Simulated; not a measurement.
# Sr2H2Br4ZnN2, r2SCAN: a self-consistent calculation at fixed positions

Program: an electronic-structure code (development build), plane waves with its own PAW datasets. The cell is a stack of two films. It was generated, and needn't be a real material.

## Input

Lengths are in Å, energies in eV and positions fractional. Keys for the starting density, mixing and convergence are left out.

```yaml
crystal:
  lattice:
    - [6.706984, 0.070306, -0.099716]
    - [0.063491, 6.115289, -0.043485]
    - [-0.118393, -0.057172, 7.675457]
  atoms:
    - { symbol: Sr, position: [0.499028, 0.63915, 0.316707] }
    - { symbol: Sr, position: [0.193157, 0.136731, 0.326573] }
    - { symbol: H, position: [0.34542, 0.386699, 0.108372] }
    - { symbol: H, position: [0.343844, 0.885562, 0.10458] }
    - { symbol: Br, position: [0.030485, 0.635404, 0.326427] }
    - { symbol: Br, position: [0.659481, 0.144854, 0.330225] }
    - { symbol: Zn, position: [0.24797, 0.592901, 0.830903] }
    - { symbol: "N", position: [0.989064, 0.834087, 0.833714] }
    - { symbol: "N", position: [0.498531, 0.348175, 0.824636] }
    - { symbol: Br, position: [0.472616, 0.824841, 0.604276] }
    - { symbol: Br, position: [0.012139, 0.366738, 0.599901] }
kpoints:
  mp_grid: { grid: [3, 3, 3], shift: [0.0, 0.0, 0.0] }
magnetization:
  spin_polarized: false
scf:
  occupations: { method: methfessel_paxton, width: 0.029 }
  lower_state_search: "off"
hamiltonian:
  pseudopotentials: { kind: paw }
  xc: r2scan
basis:
  ecutwfc: 500
```

## Result

- Free energy: -22402.5790 eV per cell, -2036.5981 eV per atom (its zero depends on the PAW datasets)
- Energy extrapolated to zero smearing: -22402.5789 eV per cell
- Valence electrons: 72
- k-points at the start of the run: 14
- Spin: not polarised

Electrons near each atom are the smooth valence density's integral over a sphere (radii in Å: Sr 1.40, H 0.66, Br 1.40, Zn 1.40, N 1.02). The spheres may overlap, only waves up to 11 Å⁻¹ are summed, and the values aren't ionic charges.

| Atom | Electrons |
|---|---|
| Sr 1 | 8.14 |
| Sr 2 | 7.99 |
| H 3 | 0.55 |
| H 4 | 0.57 |
| Br 5 | 6.08 |
| Br 6 | 6.11 |
| Zn 7 | 10.91 |
| N 8 | 4.14 |
| N 9 | 4.14 |
| Br 10 | 6.21 |
| Br 11 | 6.06 |

Long-wave Fourier components of the smooth valence density, as its integral over the cell times exp(-iG·r), in electrons:

| h k l | d, Å | Re | Im |
|---|---|---|---|
| 0 0 1 | 7.672 | -11.4 | -1.72 |
| 1 0 0 | 6.704 | -3.71 | -17.3 |
| 0 1 0 | 6.114 | -10.4 | 6.85 |
| 1 0 -1 | 5.125 | -5.42 | -6.42 |
| 1 0 1 | 4.975 | 5.58 | -0.69 |
| 0 1 -1 | 4.815 | 1.91 | 10.8 |
| 0 1 1 | 4.749 | -8.81 | -5.06 |
| 1 1 0 | 4.564 | 5.15 | 5.53 |
| 1 -1 0 | 4.472 | -4.96 | 9.32 |
| 1 1 -1 | 3.977 | 18.7 | 8.47 |
| 1 -1 -1 | 3.880 | 7.73 | 0.71 |
| 1 1 1 | 3.870 | -2.97 | 18.3 |
| 1 -1 1 | 3.847 | -1.94 | -9.93 |
| 0 0 2 | 3.836 | -18.2 | 21.0 |

This state isn't known to be the ground state.
